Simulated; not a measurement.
# Rh3LuB, r2SCAN0: a self-consistent calculation at fixed positions

Program: an electronic-structure code (development build), plane waves with its own PAW datasets. The cell matches entry 1511230 of the Crystallography Open Database, at 0.969 times its volume per atom.

## Input

Lengths are in Å, energies in eV and positions fractional. Keys for the starting density, mixing and convergence are left out.

```yaml
crystal:
  lattice:
    - [4.093593, 0.0, 0.0]
    - [0.0, 4.093593, 0.0]
    - [0.0, 0.0, 4.093593]
  atoms:
    - { symbol: Rh, position: [0.0, 0.5, 0.5] }
    - { symbol: Rh, position: [0.5, 0.0, 0.5] }
    - { symbol: Rh, position: [0.5, 0.5, 0.0] }
    - { symbol: Lu, position: [0.0, 0.0, 0.0] }
    - { symbol: B, position: [0.5, 0.5, 0.5] }
kpoints:
  mp_grid: { grid: [3, 3, 3], shift: [0, 0, 0] }
magnetization:
  spin_polarized: false
scf:
  occupations: { method: fermi_dirac }
hamiltonian:
  pseudopotentials: { kind: paw }
  xc: r2scan0
basis:
  ecutwfc: 500
```

## Result

The hybrid ran on the mesh above. Its free energy and density were then corrected to a 5×5×5 mesh, by adding the change that an r2SCAN run showed between the two meshes.

- Free energy: -34141.6421 eV per cell, -6828.3284 eV per atom (its zero depends on the PAW datasets)
- Valence electrons: 79
- k-points at the start of the run: 4
- Spin: not polarised

Electrons near each atom are the smooth valence density's integral over a sphere (radii in Å: Rh 1.40, Lu 1.40, B 1.15). The spheres may overlap, only waves up to 11 Å⁻¹ are summed, and the values aren't ionic charges.

| Atom | Electrons |
|---|---|
| Rh 1 | 16.68 |
| Rh 2 | 16.68 |
| Rh 3 | 16.68 |
| Lu 4 | 22.98 |
| B 5 | 3.63 |

Long-wave Fourier components of the smooth valence density, as its integral over the cell times exp(-iG·r), in electrons:

| h k l | d, Å | Re | Im |
|---|---|---|---|
| 0 0 1 | 4.094 | 4.87 | 0.00 |
| 0 1 0 | 4.094 | 4.87 | 0.00 |
| 1 0 0 | 4.094 | 4.87 | 0.00 |
| 0 1 1 | 2.895 | 7.63 | 0.00 |
| 0 1 -1 | 2.895 | 7.63 | 0.00 |
| 1 0 1 | 2.895 | 7.63 | 0.00 |
| 1 0 -1 | 2.895 | 7.63 | 0.00 |
| 1 1 0 | 2.895 | 7.63 | 0.00 |
| 1 -1 0 | 2.895 | 7.63 | 0.00 |
| 1 1 1 | 2.363 | 38.9 | 0.00 |
| 1 1 -1 | 2.363 | 38.9 | 0.00 |
| 1 -1 1 | 2.363 | 38.9 | 0.00 |
| 1 -1 -1 | 2.363 | 38.9 | 0.00 |
| 0 0 2 | 2.047 | 34.0 | 0.00 |

This state isn't known to be the ground state.
